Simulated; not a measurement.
# Ba3MgI2O9, PBE: a self-consistent calculation at fixed positions

Program: an electronic-structure code (development build), plane waves with its own PAW datasets. The cell is a known structure type with other elements put in, then strained and with its atoms displaced. It was generated, and needn't be a real material.

## Input

Lengths are in Å, energies in eV and positions fractional. Keys for the starting density, mixing and convergence are left out.

```yaml
crystal:
  lattice:
    - [6.221299, -0.02087, -0.011932]
    - [-3.128718, 5.387031, 0.007502]
    - [-0.01466, 0.002178, 7.677768]
  atoms:
    - { symbol: Ba, position: [0.33995, 0.67626, 0.661763] }
    - { symbol: Ba, position: [0.665107, 0.328213, 0.347293] }
    - { symbol: Ba, position: [0.004109, 0.005008, 0.999356] }
    - { symbol: Mg, position: [0.998442, 0.00769, 0.499196] }
    - { symbol: I, position: [0.327178, 0.659619, 0.183113] }
    - { symbol: I, position: [0.658901, 0.326392, 0.825197] }
    - { symbol: O, position: [0.487148, 0.005001, 0.005315] }
    - { symbol: O, position: [0.993366, 0.494744, 0.996599] }
    - { symbol: O, position: [0.484481, 0.483212, 0.99828] }
    - { symbol: O, position: [0.18088, 0.347704, 0.329178] }
    - { symbol: O, position: [0.656838, 0.832701, 0.323713] }
    - { symbol: O, position: [0.17154, 0.834772, 0.32799] }
    - { symbol: O, position: [0.342197, 0.157618, 0.670905] }
    - { symbol: O, position: [0.821914, 0.656485, 0.682169] }
    - { symbol: O, position: [0.831435, 0.175559, 0.669348] }
kpoints:
  mp_grid: { grid: [4, 4, 3], shift: [0.0, 0.5, 0.5] }
magnetization:
  spin_polarized: false
scf:
  occupations: { method: fermi_dirac }
  lower_state_search: "off"
hamiltonian:
  pseudopotentials: { kind: paw }
  xc: pbe
basis:
  ecutwfc: 420
```

## Result

- Free energy: -39907.3368 eV per cell, -2660.4891 eV per atom (its zero depends on the PAW datasets)
- Energy extrapolated to zero smearing: -39907.3364 eV per cell
- Valence electrons: 128
- k-points at the start of the run: 24
- Spin: not polarised

Electrons near each atom are the smooth valence density's integral over a sphere (radii in Å: Ba 1.40, Mg 1.40, I 1.40, O 0.95). The spheres may overlap, only waves up to 11 Å⁻¹ are summed, and the values aren't ionic charges.

| Atom | Electrons |
|---|---|
| Ba 1 | 7.30 |
| Ba 2 | 7.30 |
| Ba 3 | 7.30 |
| Mg 4 | 8.88 |
| I 5 | 15.05 |
| I 6 | 15.05 |
| O 7 | 5.57 |
| O 8 | 5.56 |
| O 9 | 5.56 |
| O 10 | 5.62 |
| O 11 | 5.60 |
| O 12 | 5.58 |
| O 13 | 5.60 |
| O 14 | 5.58 |
| O 15 | 5.59 |

Long-wave Fourier components of the smooth valence density, as its integral over the cell times exp(-iG·r), in electrons:

| h k l | d, Å | Re | Im |
|---|---|---|---|
| 0 0 1 | 7.678 | 4.54 | -0.02 |
| 1 -1 0 | 5.401 | -6.58 | -0.45 |
| 0 1 0 | 5.377 | -5.32 | -2.00 |
| 1 0 0 | 5.369 | -7.14 | -1.44 |
| 1 -1 -1 | 4.425 | -32.0 | -1.38 |
| 1 -1 1 | 4.410 | 8.96 | -1.64 |
| 1 0 -1 | 4.406 | 8.77 | -0.16 |
| 0 1 1 | 4.405 | 7.07 | -0.21 |
| 0 1 -1 | 4.403 | -32.1 | -1.39 |
| 1 0 1 | 4.394 | -32.1 | -0.99 |
| 0 0 2 | 3.839 | -8.02 | 1.18 |
| 1 -1 -2 | 3.134 | -1.16 | -1.11 |
| 1 0 -2 | 3.127 | 24.4 | 0.43 |
| 0 1 2 | 3.125 | 24.2 | -3.68 |

This state isn't known to be the ground state.
